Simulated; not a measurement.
# PdMn3N, PBE0: a self-consistent calculation at fixed positions

Program: an electronic-structure code (development build), plane waves with its own PAW datasets. The cell matches entry 1009045 of the Crystallography Open Database, at 0.997 times its volume per atom.

## Input

Lengths are in Å, energies in eV and positions fractional. Keys for the starting density, mixing and convergence are left out.

```yaml
crystal:
  lattice:
    - [3.975534, 0.0, 0.0]
    - [0.0, 3.975534, 0.0]
    - [0.0, 0.0, 3.975534]
  atoms:
    - { symbol: Pd, position: [0.0, 0.0, 0.0], spin: -1.0 }
    - { symbol: Mn, position: [0.0, 0.5, 0.5], spin: -4.5 }
    - { symbol: Mn, position: [0.5, 0.0, 0.5], spin: 4.5 }
    - { symbol: Mn, position: [0.5, 0.5, 0.0], spin: -4.5 }
    - { symbol: "N", position: [0.5, 0.5, 0.5] }
kpoints:
  mp_grid: { grid: [5, 5, 5], shift: [0, 0, 0] }
magnetization:
  spin_polarized: true
scf:
  occupations: { method: gaussian, width: 0.044 }
hamiltonian:
  pseudopotentials: { kind: paw }
  xc: pbe0
basis:
  ecutwfc: 420
```

## Result

- Free energy: -19055.6658 eV per cell, -3811.1332 eV per atom (its zero depends on the PAW datasets)
- Energy extrapolated to zero smearing: -19055.6656 eV per cell
- Valence electrons: 68
- k-points at the start of the run: 18
- Spin: collinear
- Total spin moment of the cell: about -4.0 μB

Electrons near each atom are the smooth valence density's integral over a sphere (radii in Å: Pd 1.40, Mn 1.40, N 1.02). The spheres may overlap, only waves up to 11 Å⁻¹ are summed, and the values aren't ionic charges. The spin moments are the program's own, from other spheres that don't overlap.

| Atom | Electrons | Spin moment, μB |
|---|---|---|
| Pd 1 | 17.46 | -0.08 |
| Mn 2 | 14.65 | -3.55 |
| Mn 3 | 14.66 | 3.54 |
| Mn 4 | 14.65 | -3.55 |
| N 5 | 5.20 | 0.04 |

Long-wave Fourier components of the smooth valence density, as its integral over the cell times exp(-iG·r), in electrons:

| h k l | d, Å | Re | Im |
|---|---|---|---|
| 0 0 1 | 3.975 | -1.93 | 0.00 |
| 0 1 0 | 3.975 | -1.91 | 0.00 |
| 1 0 0 | 3.975 | -1.93 | 0.00 |
| 0 1 1 | 2.811 | 4.38 | 0.00 |
| 0 1 -1 | 2.811 | 4.38 | 0.00 |
| 1 0 1 | 2.811 | 4.37 | 0.00 |
| 1 0 -1 | 2.811 | 4.37 | 0.00 |
| 1 1 0 | 2.811 | 4.38 | 0.00 |
| 1 -1 0 | 2.811 | 4.38 | 0.00 |
| 1 1 1 | 2.295 | 31.9 | 0.00 |
| 1 1 -1 | 2.295 | 31.9 | 0.00 |
| 1 -1 1 | 2.295 | 31.9 | 0.00 |
| 1 -1 -1 | 2.295 | 31.9 | 0.00 |
| 0 0 2 | 1.988 | 31.9 | 0.00 |

This state isn't known to be the ground state.
